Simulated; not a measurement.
# Mn2AlS2, LDA: a self-consistent calculation at fixed positions

Program: an electronic-structure code (development build), plane waves with its own PAW datasets. The cell is a known structure type with other elements put in, at an estimated volume. It was generated, and needn't be a real material.

## Input

Lengths are in Å, energies in eV and positions fractional. Keys for the starting density, mixing and convergence are left out.

```yaml
crystal:
  lattice:
    - [3.382837, 0.0, 0.0]
    - [1.691419, -6.398118, 0.0]
    - [0.0, 0.0, -3.354087]
  atoms:
    - { symbol: Mn, position: [0.14491, 0.71018, 0.0] }
    - { symbol: Mn, position: [0.85509, 0.28982, 0.0] }
    - { symbol: Al, position: [0.5, 0.0, 0.5] }
    - { symbol: S, position: [0.2937, 0.4126, 0.5] }
    - { symbol: S, position: [0.7063, 0.5874, 0.5] }
kpoints:
  mp_grid: { grid: [6, 3, 5], shift: [0.0, 0.0, 0.5] }
magnetization:
  spin_polarized: false
scf:
  occupations: { method: fermi_dirac }
  lower_state_search: "off"
hamiltonian:
  pseudopotentials: { kind: paw }
  xc: lda
basis:
  ecutwfc: 420
```

## Result

- Free energy: -9929.0975 eV per cell, -1985.8195 eV per atom (its zero depends on the PAW datasets)
- Energy extrapolated to zero smearing: -9928.9116 eV per cell
- Valence electrons: 45
- k-points at the start of the run: 30
- Spin: not polarised

Electrons near each atom are the smooth valence density's integral over a sphere (radii in Å: Mn 1.40, Al 1.40, S 1.32). The spheres may overlap, only waves up to 11 Å⁻¹ are summed, and the values aren't ionic charges.

| Atom | Electrons |
|---|---|
| Mn 1 | 14.53 |
| Mn 2 | 14.53 |
| Al 3 | 1.84 |
| S 4 | 6.09 |
| S 5 | 6.09 |

Long-wave Fourier components of the smooth valence density, as its integral over the cell times exp(-iG·r), in electrons:

| h k l | d, Å | Re | Im |
|---|---|---|---|
| 0 1 0 | 6.398 | -13.1 | 0.00 |
| 0 0 1 | 3.354 | 15.5 | 0.00 |
| 1 0 0 | 3.271 | 11.2 | 0.00 |
| 1 1 0 | 3.271 | 11.2 | 0.00 |
| 0 2 0 | 3.199 | -15.8 | 0.00 |
| 0 1 1 | 2.971 | -1.27 | 0.00 |
| 0 1 -1 | 2.971 | -1.27 | 0.00 |
| 1 2 0 | 2.651 | -14.8 | 0.00 |
| 1 -1 0 | 2.651 | -14.8 | 0.00 |
| 1 0 1 | 2.342 | 11.5 | 0.00 |
| 1 0 -1 | 2.342 | 11.5 | 0.00 |
| 1 1 1 | 2.342 | 11.5 | 0.00 |
| 1 1 -1 | 2.342 | 11.5 | 0.00 |
| 0 2 1 | 2.315 | -16.4 | 0.00 |

This state isn't known to be the ground state.
